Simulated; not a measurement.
# DyAg2InF6Pd2, revPBE +U: a self-consistent calculation at fixed positions

Program: an electronic-structure code (development build), plane waves with its own PAW datasets. The cell is a stack of two films. It was generated, and needn't be a real material.

## Input

Lengths are in Å, energies in eV and positions fractional. Keys for the starting density, mixing and convergence are left out.

```yaml
crystal:
  lattice:
    - [4.805343, -0.045946, -0.019625]
    - [-2.360155, -4.426306, -0.024977]
    - [-0.036226, 0.0694, 9.18112]
  symmetry: { detect: false, time_reversal: true }
  atoms:
    - { symbol: Dy, position: [0.377448, 0.413776, 0.254758] }
    - { symbol: Ag, position: [0.65642, 0.001115, 0.145598] }
    - { symbol: Ag, position: [0.968242, 0.714578, 0.355062] }
    - { symbol: In, position: [0.975192, 0.716107, 0.06421] }
    - { symbol: F, position: [0.555724, 0.549044, 0.56416] }
    - { symbol: F, position: [0.012301, 0.431173, 0.737644] }
    - { symbol: F, position: [0.476302, 0.349228, 0.911425] }
    - { symbol: F, position: [0.585239, 0.050172, 0.488391] }
    - { symbol: F, position: [0.547927, 0.855306, 0.81873] }
    - { symbol: F, position: [0.157892, 0.989463, 0.682423] }
    - { symbol: Pd, position: [0.804973, 0.658085, 0.768869] }
    - { symbol: Pd, position: [0.112311, 0.32537, 0.53997] }
kpoints:
  mp_grid: { grid: [4, 4, 2], shift: [0.5, 0.0, 0.0] }
magnetization:
  spin_polarized: false
scf:
  occupations: { method: fermi_dirac }
hamiltonian:
  pseudopotentials: { kind: paw }
  xc: revpbe
  hubbard:
    projectors: all-electron-ortho-atomic
    sites: [{ species: Dy, l: f, u: 7.81, j: 0.74 }]
basis:
  ecutwfc: 420
```

## Result

- Free energy: -50212.8337 eV per cell, -4184.4028 eV per atom (its zero depends on the PAW datasets)
- Energy extrapolated to zero smearing: -50212.7480 eV per cell
- Valence electrons: 149
- k-points at the start of the run: 16
- Spin: not polarised

Electrons near each atom are the smooth valence density's integral over a sphere (radii in Å: Dy 1.40, Ag 1.40, In 1.40, F 0.96, Pd 1.40). The spheres may overlap, only waves up to 11 Å⁻¹ are summed, and the values aren't ionic charges.

| Atom | Electrons |
|---|---|
| Dy 1 | 18.02 |
| Ag 2 | 18.08 |
| Ag 3 | 18.02 |
| In 4 | 11.43 |
| F 5 | 6.73 |
| F 6 | 6.76 |
| F 7 | 6.62 |
| F 8 | 6.59 |
| F 9 | 6.64 |
| F 10 | 6.67 |
| Pd 11 | 17.70 |
| Pd 12 | 17.31 |

Eigenvalues of the Hubbard occupation matrices (for one spin):

- Dy 1 4f: 0.00 0.00 0.98 0.99 0.99 1.00 1.00

Long-wave Fourier components of the smooth valence density, as its integral over the cell times exp(-iG·r), in electrons:

| h k l | d, Å | Re | Im |
|---|---|---|---|
| 0 0 1 | 9.180 | -11.8 | -5.71 |
| 0 0 2 | 4.590 | -19.5 | -8.42 |
| 0 1 0 | 4.448 | -16.9 | 13.2 |
| 1 0 0 | 4.261 | 6.57 | 11.1 |
| 1 -1 0 | 4.194 | 16.9 | -5.80 |
| 0 1 -1 | 4.027 | 12.4 | 16.5 |
| 0 1 1 | 3.979 | 9.23 | 5.38 |
| 1 0 -1 | 3.886 | -8.84 | 6.61 |
| 1 0 1 | 3.845 | -18.2 | 22.2 |
| 1 -1 1 | 3.816 | -0.91 | -4.66 |
| 1 -1 -1 | 3.814 | -9.75 | -8.43 |
| 0 1 -2 | 3.219 | 20.1 | -0.63 |
| 0 1 2 | 3.170 | -3.40 | -26.6 |
| 1 0 -2 | 3.145 | 2.51 | -5.76 |

This state isn't known to be the ground state.
